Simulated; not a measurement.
# Ir4B4Sb2, RPBE: a self-consistent calculation at fixed positions

Program: an electronic-structure code (development build), plane waves with its own PAW datasets. The cell is a known structure type with other elements put in, then strained and with its atoms displaced. It was generated, and needn't be a real material.

## Input

Lengths are in Å, energies in eV and positions fractional. Keys for the starting density, mixing and convergence are left out.

```yaml
crystal:
  lattice:
    - [-0.199674, 4.586889, 2.934384]
    - [0.113535, -4.548759, 2.874967]
    - [5.048083, -0.196809, -2.980847]
  atoms:
    - { symbol: Ir, position: [0.749581, 0.509976, 0.992463] }
    - { symbol: Ir, position: [0.995402, 0.757888, 0.514809] }
    - { symbol: Ir, position: [0.261666, 0.502796, 0.00458] }
    - { symbol: Ir, position: [0.005884, 0.245831, 0.488777] }
    - { symbol: B, position: [0.695198, 0.797141, 0.243152] }
    - { symbol: B, position: [0.055077, 0.447117, 0.251889] }
    - { symbol: B, position: [0.308375, 0.199621, 0.747969] }
    - { symbol: B, position: [0.958306, 0.557436, 0.753186] }
    - { symbol: Sb, position: [0.381923, 0.130014, 0.25596] }
    - { symbol: Sb, position: [0.622928, 0.876381, 0.74462] }
kpoints:
  mp_grid: { grid: [4, 4, 4], shift: [0.5, 0.0, 0.5] }
magnetization:
  spin_polarized: false
scf:
  occupations: { method: fermi_dirac }
  lower_state_search: "off"
hamiltonian:
  pseudopotentials: { kind: paw }
  xc: rpbe
basis:
  ecutwfc: 420
```

## Result

- Free energy: -61407.0162 eV per cell, -6140.7016 eV per atom (its zero depends on the PAW datasets)
- Energy extrapolated to zero smearing: -61406.9587 eV per cell
- Valence electrons: 110
- k-points at the start of the run: 32
- Spin: not polarised

Electrons near each atom are the smooth valence density's integral over a sphere (radii in Å: Ir 1.40, B 1.15, Sb 1.40). The spheres may overlap, only waves up to 11 Å⁻¹ are summed, and the values aren't ionic charges.

| Atom | Electrons |
|---|---|
| Ir 1 | 16.73 |
| Ir 2 | 16.78 |
| Ir 3 | 16.78 |
| Ir 4 | 16.78 |
| B 5 | 3.75 |
| B 6 | 3.38 |
| B 7 | 3.69 |
| B 8 | 3.53 |
| Sb 9 | 12.97 |
| Sb 10 | 12.98 |

Long-wave Fourier components of the smooth valence density, as its integral over the cell times exp(-iG·r), in electrons:

| h k l | d, Å | Re | Im |
|---|---|---|---|
| 0 0 1 | 4.994 | -0.69 | 0.58 |
| 1 -1 0 | 4.559 | 3.11 | 0.04 |
| 1 0 -1 | 4.530 | -12.7 | -0.29 |
| 0 1 0 | 4.401 | -11.9 | 0.80 |
| 0 1 -1 | 4.358 | -11.8 | 1.08 |
| 1 0 0 | 4.311 | 11.1 | 0.04 |
| 1 -1 -1 | 3.490 | 12.5 | 0.20 |
| 1 -1 1 | 3.256 | -12.4 | -0.11 |
| 1 1 -1 | 2.904 | 1.26 | 0.03 |
| 1 0 -2 | 2.842 | 28.9 | 0.13 |
| 0 1 1 | 2.765 | -31.1 | 0.99 |
| 0 1 -2 | 2.733 | -30.9 | 1.30 |
| 1 0 1 | 2.682 | -28.0 | 0.58 |
| 2 -1 -1 | 2.663 | -0.15 | -0.47 |

This state isn't known to be the ground state.
